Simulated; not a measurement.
# F6OSn, a composed functional: a self-consistent calculation at fixed positions

Program: an electronic-structure code (development build), plane waves with its own PAW datasets. The cell is a known structure type with other elements put in, at an estimated volume. It was generated, and needn't be a real material.

## Input

Lengths are in Å, energies in eV and positions fractional. Keys for the starting density, mixing and convergence are left out.

```yaml
crystal:
  lattice:
    - [5.022534, 0.0, 0.0]
    - [-2.440861, 4.443572, 0.0]
    - [0.066411, -2.650004, 4.745406]
  atoms:
    - { symbol: F, position: [0.2508, 0.8537, 0.7367] }
    - { symbol: F, position: [0.7492, 0.1463, 0.2633] }
    - { symbol: F, position: [0.5758, 0.4399, 0.7232] }
    - { symbol: F, position: [0.4242, 0.5601, 0.2768] }
    - { symbol: F, position: [0.8644, 0.1243, 0.7376] }
    - { symbol: F, position: [0.1356, 0.8757, 0.2624] }
    - { symbol: O, position: [0.0, 0.0, 0.0] }
    - { symbol: Sn, position: [0.5, 0.0, 0.5] }
kpoints:
  mp_grid: { grid: [3, 3, 2], shift: [0, 0, 0] }
magnetization:
  spin_polarized: false
scf:
  occupations: { method: fermi_dirac }
hamiltonian:
  pseudopotentials: { kind: paw }
  xc:
    exchange: pbe
    correlation: pbe
    exx: { coeff: 0.435, omega: 0.16 }
basis:
  ecutwfc: 420
```

## Result

The hybrid ran on the mesh above. Its free energy and density were then corrected to a 4×5×4 mesh, by adding the change that a PBE run showed between the two meshes.

- Free energy: -11431.7826 eV per cell, -1428.9728 eV per atom (its zero depends on the PAW datasets)
- Valence electrons: 62
- k-points at the start of the run: 10
- Spin: not polarised

Electrons near each atom are the smooth valence density's integral over a sphere (radii in Å: F 0.96, O 0.95, Sn 1.40). The spheres may overlap, only waves up to 11 Å⁻¹ are summed, and the values aren't ionic charges.

| Atom | Electrons |
|---|---|
| F 1 | 6.69 |
| F 2 | 6.69 |
| F 3 | 6.81 |
| F 4 | 6.81 |
| F 5 | 6.69 |
| F 6 | 6.69 |
| O 7 | 4.77 |
| Sn 8 | 13.56 |

Long-wave Fourier components of the smooth valence density, as its integral over the cell times exp(-iG·r), in electrons:

| h k l | d, Å | Re | Im |
|---|---|---|---|
| 0 0 1 | 4.745 | -9.77 | 0.00 |
| 1 0 0 | 4.264 | -8.40 | 0.00 |
| 1 -1 0 | 4.168 | -7.49 | 0.00 |
| 0 1 -1 | 4.157 | -8.00 | 0.00 |
| 0 1 0 | 3.880 | 18.3 | 0.00 |
| 1 -1 1 | 3.687 | 17.4 | 0.00 |
| 1 0 -1 | 3.655 | 17.3 | 0.00 |
| 1 0 1 | 2.840 | 10.2 | 0.00 |
| 1 -1 -1 | 2.770 | 6.97 | 0.00 |
| 0 1 -2 | 2.691 | 7.89 | 0.00 |
| 1 1 -1 | 2.563 | 1.11 | 0.00 |
| 1 -2 1 | 2.531 | -6.05 | 0.00 |
| 2 -1 0 | 2.510 | -5.45 | 0.00 |
| 0 1 1 | 2.471 | -0.32 | 0.00 |

This state isn't known to be the ground state.
